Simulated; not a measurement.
# O2N2SeZr2F3, r2SCAN: a self-consistent calculation at fixed positions

Program: an electronic-structure code (development build), plane waves with its own PAW datasets. The cell is a stack of two films. It was generated, and needn't be a real material.

## Input

Lengths are in Å, energies in eV and positions fractional. Keys for the starting density, mixing and convergence are left out.

```yaml
crystal:
  lattice:
    - [3.13352, 0.002353, 0.058982]
    - [0.002353, 3.099556, -0.075565]
    - [0.243712, -0.312233, 12.953188]
  atoms:
    - { symbol: O, position: [0.966571, 0.300182, 0.053064] }
    - { symbol: O, position: [0.496885, 0.832928, 0.190189] }
    - { symbol: "N", position: [0.494626, 0.816073, 0.066006] }
    - { symbol: "N", position: [0.004213, 0.322118, 0.18505] }
    - { symbol: Se, position: [0.414678, 0.016769, 0.500021] }
    - { symbol: Zr, position: [0.433814, 0.476118, 0.309529] }
    - { symbol: Zr, position: [0.920473, 0.00601, 0.695569] }
    - { symbol: F, position: [0.93053, 0.534503, 0.4996] }
    - { symbol: F, position: [0.445357, 0.524017, 0.789015] }
    - { symbol: F, position: [0.96731, 0.024039, 0.963228] }
kpoints:
  mp_grid: { grid: [6, 6, 2], shift: [0.0, 0.0, 0.0] }
magnetization:
  spin_polarized: false
scf:
  occupations: { method: methfessel_paxton, width: 0.0851 }
  lower_state_search: "off"
hamiltonian:
  pseudopotentials: { kind: paw }
  xc: r2scan
total_charge: 1
basis:
  ecutwfc: 500
```

## Result

- Free energy: -18194.7608 eV per cell, -1819.4761 eV per atom (its zero depends on the PAW datasets)
- Energy extrapolated to zero smearing: -18194.7599 eV per cell
- Valence electrons: 82
- k-points at the start of the run: 40
- Spin: not polarised

Electrons near each atom are the smooth valence density's integral over a sphere (radii in Å: O 0.95, N 1.02, Se 1.40, Zr 1.40, F 0.96). The spheres may overlap, only waves up to 11 Å⁻¹ are summed, and the values aren't ionic charges.

| Atom | Electrons |
|---|---|
| O 1 | 5.48 |
| O 2 | 5.61 |
| N 3 | 4.22 |
| N 4 | 4.51 |
| Se 5 | 15.07 |
| Zr 6 | 10.27 |
| Zr 7 | 9.74 |
| F 8 | 6.73 |
| F 9 | 6.65 |
| F 10 | 6.73 |

Long-wave Fourier components of the smooth valence density, as its integral over the cell times exp(-iG·r), in electrons:

| h k l | d, Å | Re | Im |
|---|---|---|---|
| 0 0 1 | 12.935 | -7.89 | -5.47 |
| 0 0 2 | 6.467 | 6.40 | -7.22 |
| 0 0 3 | 4.312 | -8.68 | -5.45 |
| 0 0 4 | 3.234 | 26.0 | 0.28 |
| 1 0 0 | 3.132 | -4.96 | -3.14 |
| 0 1 0 | 3.097 | 6.13 | -1.47 |
| 1 0 1 | 3.071 | 6.04 | 11.6 |
| 0 1 -1 | 3.045 | -0.93 | -7.38 |
| 1 0 -1 | 3.018 | 12.5 | -2.48 |
| 0 1 1 | 2.979 | -2.16 | 4.93 |
| 1 0 2 | 2.861 | 10.5 | -6.61 |
| 0 1 -2 | 2.847 | 13.1 | 5.38 |
| 1 0 -2 | 2.778 | 2.82 | 5.76 |
| 0 1 2 | 2.742 | 13.6 | -9.97 |

This state isn't known to be the ground state.
